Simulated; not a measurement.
# F6As5KBe2, r2SCAN: a self-consistent calculation at fixed positions

Program: an electronic-structure code (development build), plane waves with its own PAW datasets. The cell is a stack of two films. It was generated, and needn't be a real material.

## Input

Lengths are in Å, energies in eV and positions fractional. Keys for the starting density, mixing and convergence are left out.

```yaml
crystal:
  lattice:
    - [4.764638, 0.001147, 0.018986]
    - [-0.318226, -4.726667, 0.090082]
    - [0.038962, -0.188744, 9.990847]
  atoms:
    - { symbol: F, position: [0.411477, 0.058333, 0.044868] }
    - { symbol: F, position: [0.055207, 0.353971, 0.055636] }
    - { symbol: F, position: [0.329527, 0.300122, 0.348292] }
    - { symbol: F, position: [0.15033, 0.792656, 0.260361] }
    - { symbol: F, position: [0.844295, 0.140832, 0.261523] }
    - { symbol: F, position: [0.742839, 0.757915, 0.414323] }
    - { symbol: As, position: [0.051275, 0.02369, 0.375479] }
    - { symbol: K, position: [0.615915, 0.600571, 0.148166] }
    - { symbol: As, position: [0.281114, 0.033436, 0.813516] }
    - { symbol: As, position: [0.862821, 0.995736, 0.605014] }
    - { symbol: As, position: [0.289253, 0.566687, 0.608701] }
    - { symbol: As, position: [0.816963, 0.538152, 0.810357] }
    - { symbol: Be, position: [0.081335, 0.223099, 0.714054] }
    - { symbol: Be, position: [0.087841, 0.771353, 0.707992] }
kpoints:
  mp_grid: { grid: [4, 4, 2], shift: [0.0, 0.0, 0.5] }
magnetization:
  spin_polarized: false
scf:
  occupations: { method: cold, width: 0.1662 }
  lower_state_search: "off"
hamiltonian:
  pseudopotentials: { kind: paw }
  xc: r2scan
basis:
  ecutwfc: 500
```

## Result

- Free energy: -30898.6699 eV per cell, -2207.0479 eV per atom (its zero depends on the PAW datasets)
- Energy extrapolated to zero smearing: -30898.6723 eV per cell
- Valence electrons: 130
- k-points at the start of the run: 16
- Spin: not polarised

Electrons near each atom are the smooth valence density's integral over a sphere (radii in Å: F 0.96, As 1.40, K 1.40, Be 1.31). The spheres may overlap, only waves up to 11 Å⁻¹ are summed, and the values aren't ionic charges.

| Atom | Electrons |
|---|---|
| F 1 | 6.57 |
| F 2 | 6.58 |
| F 3 | 6.73 |
| F 4 | 6.80 |
| F 5 | 6.88 |
| F 6 | 6.75 |
| As 7 | 16.28 |
| K 8 | 7.84 |
| As 9 | 14.27 |
| As 10 | 14.41 |
| As 11 | 14.24 |
| As 12 | 13.92 |
| Be 13 | 4.43 |
| Be 14 | 4.85 |

Long-wave Fourier components of the smooth valence density, as its integral over the cell times exp(-iG·r), in electrons:

| h k l | d, Å | Re | Im |
|---|---|---|---|
| 0 0 1 | 9.985 | -15.1 | 3.91 |
| 0 0 2 | 4.992 | -17.8 | 3.02 |
| 1 0 0 | 4.754 | 20.9 | -8.89 |
| 0 1 0 | 4.724 | 14.1 | 2.04 |
| 0 1 1 | 4.335 | -14.3 | -17.0 |
| 1 0 1 | 4.309 | -10.6 | -2.14 |
| 1 0 -1 | 4.275 | -14.0 | 0.99 |
| 0 1 -1 | 4.208 | -5.01 | -1.78 |
| 0 1 2 | 3.499 | 4.86 | 10.7 |
| 1 -1 0 | 3.470 | 20.9 | -3.75 |
| 1 0 2 | 3.461 | -4.81 | 7.77 |
| 1 0 -2 | 3.425 | -7.89 | -7.55 |
| 0 1 -2 | 3.368 | -5.54 | -15.0 |
| 0 0 3 | 3.328 | 7.78 | -5.55 |

This state isn't known to be the ground state.
